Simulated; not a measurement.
# MnV, PBE: a self-consistent calculation at fixed positions

Program: an electronic-structure code (development build), plane waves with its own PAW datasets. The cell matches entry 1522977 of the Crystallography Open Database, at 0.992 times its volume per atom.

## Input

Lengths are in Å, energies in eV and positions fractional. Keys for the starting density, mixing and convergence are left out.

```yaml
crystal:
  lattice:
    - [2.891887, 0.0, 0.0]
    - [0.0, 2.891887, 0.0]
    - [0.0, 0.0, 2.891887]
  atoms:
    - { symbol: Mn, position: [0.0, 0.0, 0.0] }
    - { symbol: V, position: [0.5, 0.5, 0.5] }
kpoints:
  mp_grid: { grid: [6, 6, 6], shift: [0.5, 0.5, 0.5] }
magnetization:
  spin_polarized: false
scf:
  occupations: { method: fermi_dirac }
  lower_state_search: "off"
hamiltonian:
  pseudopotentials: { kind: paw }
  xc: pbe
basis:
  ecutwfc: 420
```

## Result

- Free energy: -6811.8175 eV per cell, -3405.9088 eV per atom (its zero depends on the PAW datasets)
- Energy extrapolated to zero smearing: -6811.7950 eV per cell
- Valence electrons: 28
- k-points at the start of the run: 10
- Spin: not polarised

Electrons near each atom are the smooth valence density's integral over a sphere (radii in Å: Mn 1.40, V 1.40). The spheres may overlap, only waves up to 11 Å⁻¹ are summed, and the values aren't ionic charges.

| Atom | Electrons |
|---|---|
| Mn 1 | 15.05 |
| V 2 | 12.63 |

Long-wave Fourier components of the smooth valence density, as its integral over the cell times exp(-iG·r), in electrons:

| h k l | d, Å | Re | Im |
|---|---|---|---|
| 0 0 1 | 2.892 | 2.08 | 0.00 |
| 0 1 0 | 2.892 | 2.08 | 0.00 |
| 1 0 0 | 2.892 | 2.08 | 0.00 |
| 0 1 1 | 2.045 | 13.4 | 0.00 |
| 0 1 -1 | 2.045 | 13.4 | 0.00 |
| 1 0 1 | 2.045 | 13.4 | 0.00 |
| 1 0 -1 | 2.045 | 13.4 | 0.00 |
| 1 1 0 | 2.045 | 13.4 | 0.00 |
| 1 -1 0 | 2.045 | 13.4 | 0.00 |
| 1 1 1 | 1.670 | 1.56 | 0.00 |
| 1 1 -1 | 1.670 | 1.56 | 0.00 |
| 1 -1 1 | 1.670 | 1.56 | 0.00 |
| 1 -1 -1 | 1.670 | 1.56 | 0.00 |
| 0 0 2 | 1.446 | 8.28 | 0.00 |

This state isn't known to be the ground state.
